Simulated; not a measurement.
# Ce2In6, PBE: a self-consistent calculation at fixed positions

Program: an electronic-structure code (development build), plane waves with its own PAW datasets. The cell is strained, with displaced atoms. It was generated, and needn't be a real material.

## Input

Lengths are in Å, energies in eV and positions fractional. Keys for the starting density, mixing and convergence are left out.

```yaml
crystal:
  lattice:
    - [9.387613, -0.243244, -0.091002]
    - [-0.121622, 4.553227, -0.100493]
    - [-0.045501, -0.100493, 4.946074]
  atoms:
    - { symbol: Ce, position: [0.003153, 0.992193, 0.998148] }
    - { symbol: Ce, position: [0.513565, 0.001905, 0.995009] }
    - { symbol: In, position: [0.002224, 0.483912, 0.484417] }
    - { symbol: In, position: [0.501991, 0.509017, 0.522501] }
    - { symbol: In, position: [0.253193, 0.002261, 0.526021] }
    - { symbol: In, position: [0.754941, 0.01999, 0.492787] }
    - { symbol: In, position: [0.256608, 0.488084, 0.01382] }
    - { symbol: In, position: [0.76207, 0.479758, 0.985702] }
kpoints:
  mp_grid: { grid: [2, 4, 4], shift: [0.5, 0.5, 0.0] }
magnetization:
  spin_polarized: false
scf:
  occupations: { method: fermi_dirac }
  lower_state_search: "off"
hamiltonian:
  pseudopotentials: { kind: paw }
  xc: pbe
basis:
  ecutwfc: 420
```

## Result

- Free energy: -46741.4078 eV per cell, -5842.6760 eV per atom (its zero depends on the PAW datasets)
- Energy extrapolated to zero smearing: -46741.1567 eV per cell
- Valence electrons: 102
- k-points at the start of the run: 16
- Spin: not polarised

Electrons near each atom are the smooth valence density's integral over a sphere (radii in Å: Ce 1.40, In 1.40). The spheres may overlap, only waves up to 11 Å⁻¹ are summed, and the values aren't ionic charges.

| Atom | Electrons |
|---|---|
| Ce 1 | 9.36 |
| Ce 2 | 9.35 |
| In 3 | 11.46 |
| In 4 | 11.45 |
| In 5 | 11.43 |
| In 6 | 11.45 |
| In 7 | 11.46 |
| In 8 | 11.50 |

Long-wave Fourier components of the smooth valence density, as its integral over the cell times exp(-iG·r), in electrons:

| h k l | d, Å | Re | Im |
|---|---|---|---|
| 1 0 0 | 9.376 | 0.59 | 0.66 |
| 0 0 1 | 4.942 | -4.12 | 2.05 |
| 2 0 0 | 4.688 | -4.53 | 1.22 |
| 0 1 0 | 4.545 | -4.64 | -3.56 |
| 1 0 -1 | 4.409 | -0.06 | 2.82 |
| 1 0 1 | 4.335 | 0.48 | -2.07 |
| 1 -1 0 | 4.178 | -1.71 | 1.65 |
| 1 1 0 | 4.007 | 1.35 | -0.71 |
| 2 0 -1 | 3.437 | -5.65 | 0.79 |
| 0 1 -1 | 3.420 | -5.49 | -0.81 |
| 2 0 1 | 3.367 | -5.83 | 0.01 |
| 2 -1 0 | 3.354 | -6.28 | -4.40 |
| 0 1 1 | 3.276 | -5.98 | 0.85 |
| 1 -1 1 | 3.240 | 3.24 | 0.41 |

This state isn't known to be the ground state.
